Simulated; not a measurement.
# Cd2O2, PBE: a self-consistent calculation at fixed positions

Program: an electronic-structure code (development build), plane waves with its own PAW datasets. The cell is disordered. It was generated, and needn't be a real material.

## Input

Lengths are in Å, energies in eV and positions fractional. Keys for the starting density, mixing and convergence are left out.

```yaml
crystal:
  lattice:
    - [4.204461, 0.577491, -0.169466]
    - [-0.031055, 3.897979, -0.215797]
    - [0.377246, -0.249724, 3.55261]
  atoms:
    - { symbol: Cd, position: [0.289124, 0.647251, 0.404623] }
    - { symbol: Cd, position: [0.955556, 0.241233, 0.894625] }
    - { symbol: O, position: [0.466611, 0.081938, 0.083037] }
    - { symbol: O, position: [0.76068, 0.742812, 0.649637] }
kpoints:
  mp_grid: { grid: [4, 5, 5], shift: [0.5, 0.5, 0.0] }
magnetization:
  spin_polarized: false
scf:
  occupations: { method: fermi_dirac }
  lower_state_search: "off"
hamiltonian:
  pseudopotentials: { kind: paw }
  xc: pbe
basis:
  ecutwfc: 420
```

## Result

- Free energy: -17640.5107 eV per cell, -4410.1277 eV per atom (its zero depends on the PAW datasets)
- Energy extrapolated to zero smearing: -17640.5017 eV per cell
- Valence electrons: 52
- k-points at the start of the run: 50
- Spin: not polarised

Electrons near each atom are the smooth valence density's integral over a sphere (radii in Å: Cd 1.40, O 0.95). The spheres may overlap, only waves up to 11 Å⁻¹ are summed, and the values aren't ionic charges.

| Atom | Electrons |
|---|---|
| Cd 1 | 18.71 |
| Cd 2 | 18.71 |
| O 3 | 5.47 |
| O 4 | 5.49 |

Long-wave Fourier components of the smooth valence density, as its integral over the cell times exp(-iG·r), in electrons:

| h k l | d, Å | Re | Im |
|---|---|---|---|
| 1 0 0 | 4.200 | 6.72 | -6.98 |
| 0 1 0 | 3.836 | -4.25 | -0.53 |
| 0 0 1 | 3.544 | 0.77 | 2.22 |
| 1 1 0 | 3.050 | 8.05 | -6.05 |
| 1 0 1 | 2.811 | -4.50 | 21.5 |
| 0 1 -1 | 2.796 | 1.00 | -25.6 |
| 1 -1 0 | 2.655 | -9.45 | 18.3 |
| 1 0 -1 | 2.616 | 20.5 | -1.79 |
| 0 1 1 | 2.445 | 17.4 | -17.9 |
| 1 1 -1 | 2.376 | -15.9 | -6.34 |
| 1 -1 1 | 2.282 | -3.10 | 6.05 |
| 1 1 1 | 2.253 | 2.84 | -15.0 |
| 2 0 0 | 2.100 | -0.59 | 11.6 |
| 1 -1 -1 | 1.996 | 1.73 | -5.86 |

This state isn't known to be the ground state.
